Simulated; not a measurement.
# Co2Sc2, PBE: a self-consistent calculation at fixed positions

Program: an electronic-structure code (development build), plane waves with its own PAW datasets. The cell is disordered. It was generated, and needn't be a real material.

## Input

Lengths are in Å, energies in eV and positions fractional. Keys for the starting density, mixing and convergence are left out.

```yaml
crystal:
  lattice:
    - [4.883201, 0.581857, 0.084506]
    - [-0.309419, 3.593127, 0.364107]
    - [0.477738, -0.846163, 3.776148]
  atoms:
    - { symbol: Co, position: [0.994566, 0.140013, 0.117089] }
    - { symbol: Co, position: [0.502135, 0.388595, 0.134603] }
    - { symbol: Sc, position: [0.874002, 0.588857, 0.683833] }
    - { symbol: Sc, position: [0.372169, 0.959897, 0.600732] }
kpoints:
  mp_grid: { grid: [4, 5, 5], shift: [0.0, 0.0, 0.0] }
magnetization:
  spin_polarized: false
scf:
  occupations: { method: cold, width: 0.0509 }
  lower_state_search: "off"
hamiltonian:
  pseudopotentials: { kind: paw }
  xc: pbe
basis:
  ecutwfc: 420
```

## Result

- Free energy: -14523.3395 eV per cell, -3630.8349 eV per atom (its zero depends on the PAW datasets)
- Energy extrapolated to zero smearing: -14523.3399 eV per cell
- Valence electrons: 56
- k-points at the start of the run: 51
- Spin: not polarised

Electrons near each atom are the smooth valence density's integral over a sphere (radii in Å: Co 1.39, Sc 1.40). The spheres may overlap, only waves up to 11 Å⁻¹ are summed, and the values aren't ionic charges.

| Atom | Electrons |
|---|---|
| Co 1 | 16.64 |
| Co 2 | 16.63 |
| Sc 3 | 9.74 |
| Sc 4 | 9.75 |

Long-wave Fourier components of the smooth valence density, as its integral over the cell times exp(-iG·r), in electrons:

| h k l | d, Å | Re | Im |
|---|---|---|---|
| 1 0 0 | 4.881 | 0.07 | 0.64 |
| 0 0 1 | 3.840 | 10.6 | -8.55 |
| 0 1 0 | 3.590 | -0.89 | -13.8 |
| 1 0 1 | 3.208 | 1.83 | 5.02 |
| 1 1 0 | 2.963 | 8.84 | -8.34 |
| 1 0 -1 | 2.858 | 3.62 | -0.21 |
| 1 -1 0 | 2.826 | 10.3 | -7.33 |
| 0 1 -1 | 2.816 | 12.8 | -15.2 |
| 1 -1 1 | 2.491 | 21.7 | -8.63 |
| 0 1 1 | 2.464 | -17.1 | -12.7 |
| 2 0 0 | 2.441 | 22.0 | 10.9 |
| 1 1 -1 | 2.390 | 11.6 | 19.7 |
| 1 1 1 | 2.304 | 17.8 | -14.2 |
| 2 0 1 | 2.179 | 7.86 | -19.9 |

This state isn't known to be the ground state.
